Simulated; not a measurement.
# CoN6C6H3, PBE: a self-consistent calculation at fixed positions

Program: an electronic-structure code (development build), plane waves with its own PAW datasets. The cell is strained, with displaced atoms. It was generated, and needn't be a real material.

## Input

Lengths are in Å, energies in eV and positions fractional. Keys for the starting density, mixing and convergence are left out.

```yaml
crystal:
  lattice:
    - [6.362569, -0.018343, -0.006165]
    - [-3.19717, 5.408535, -0.079653]
    - [-0.005499, -0.085208, 5.604888]
  atoms:
    - { symbol: Co, position: [0.998181, 0.000156, 0.999944] }
    - { symbol: "N", position: [0.378781, 0.000664, 0.318821] }
    - { symbol: "N", position: [0.999813, 0.377189, 0.322281] }
    - { symbol: "N", position: [0.622004, 0.625054, 0.319205] }
    - { symbol: "N", position: [0.000988, 0.625993, 0.679851] }
    - { symbol: "N", position: [0.623875, 0.999142, 0.682903] }
    - { symbol: "N", position: [0.378854, 0.379968, 0.679953] }
    - { symbol: C, position: [0.234799, 0.001041, 0.193539] }
    - { symbol: C, position: [0.99701, 0.237642, 0.197496] }
    - { symbol: C, position: [0.76254, 0.763476, 0.19157] }
    - { symbol: C, position: [0.001212, 0.761784, 0.804014] }
    - { symbol: C, position: [0.758981, 0.99923, 0.804874] }
    - { symbol: C, position: [0.238862, 0.231884, 0.80132] }
    - { symbol: H, position: [0.500785, 0.005041, 0.501447] }
    - { symbol: H, position: [0.997699, 0.497675, 0.506622] }
    - { symbol: H, position: [0.498227, 0.497812, 0.497451] }
kpoints:
  mp_grid: { grid: [4, 4, 3], shift: [0.0, 0.5, 0.0] }
magnetization:
  spin_polarized: false
scf:
  occupations: { method: fermi_dirac }
  lower_state_search: "off"
hamiltonian:
  pseudopotentials: { kind: paw }
  xc: pbe
basis:
  ecutwfc: 420
```

## Result

- Free energy: -8977.5885 eV per cell, -561.0993 eV per atom (its zero depends on the PAW datasets)
- Energy extrapolated to zero smearing: -8977.5885 eV per cell
- Valence electrons: 74
- k-points at the start of the run: 24
- Spin: not polarised

Electrons near each atom are the smooth valence density's integral over a sphere (radii in Å: Co 1.39, N 1.02, C 1.06, H 0.66). The spheres may overlap, only waves up to 11 Å⁻¹ are summed, and the values aren't ionic charges.

| Atom | Electrons |
|---|---|
| Co 1 | 18.70 |
| N 2 | 5.42 |
| N 3 | 5.57 |
| N 4 | 5.45 |
| N 5 | 5.62 |
| N 6 | 5.56 |
| N 7 | 5.45 |
| C 8 | 4.68 |
| C 9 | 4.93 |
| C 10 | 4.73 |
| C 11 | 4.99 |
| C 12 | 4.91 |
| C 13 | 4.71 |
| H 14 | 0.70 |
| H 15 | 0.75 |
| H 16 | 0.70 |

Long-wave Fourier components of the smooth valence density, as the integral over the cell of the density times exp(-iG·r), in electrons:

| h k l | d, Å | Re | Im |
|---|---|---|---|
| 0 0 1 | 5.603 | 8.46 | 0.11 |
| 1 -1 0 | 5.495 | 18.3 | 0.20 |
| 1 0 0 | 5.467 | 18.2 | 0.28 |
| 0 1 0 | 5.397 | 18.4 | 0.11 |
| 1 -1 1 | 3.950 | 18.6 | 0.03 |
| 0 1 -1 | 3.948 | 18.8 | 0.07 |
| 1 0 -1 | 3.947 | 18.2 | 0.34 |
| 1 -1 -1 | 3.897 | 18.1 | 0.10 |
| 1 0 1 | 3.880 | 18.1 | 0.23 |
| 0 1 1 | 3.829 | 18.2 | 0.22 |
| 2 -1 0 | 3.181 | -1.76 | 0.03 |
| 1 -2 0 | 3.140 | -1.19 | 0.06 |
| 1 1 0 | 3.124 | -1.22 | 0.25 |
| 0 0 2 | 2.801 | -8.39 | -0.09 |

This state isn't known to be the ground state. Spin polarisation was switched off, and a magnetic state may lie much lower.
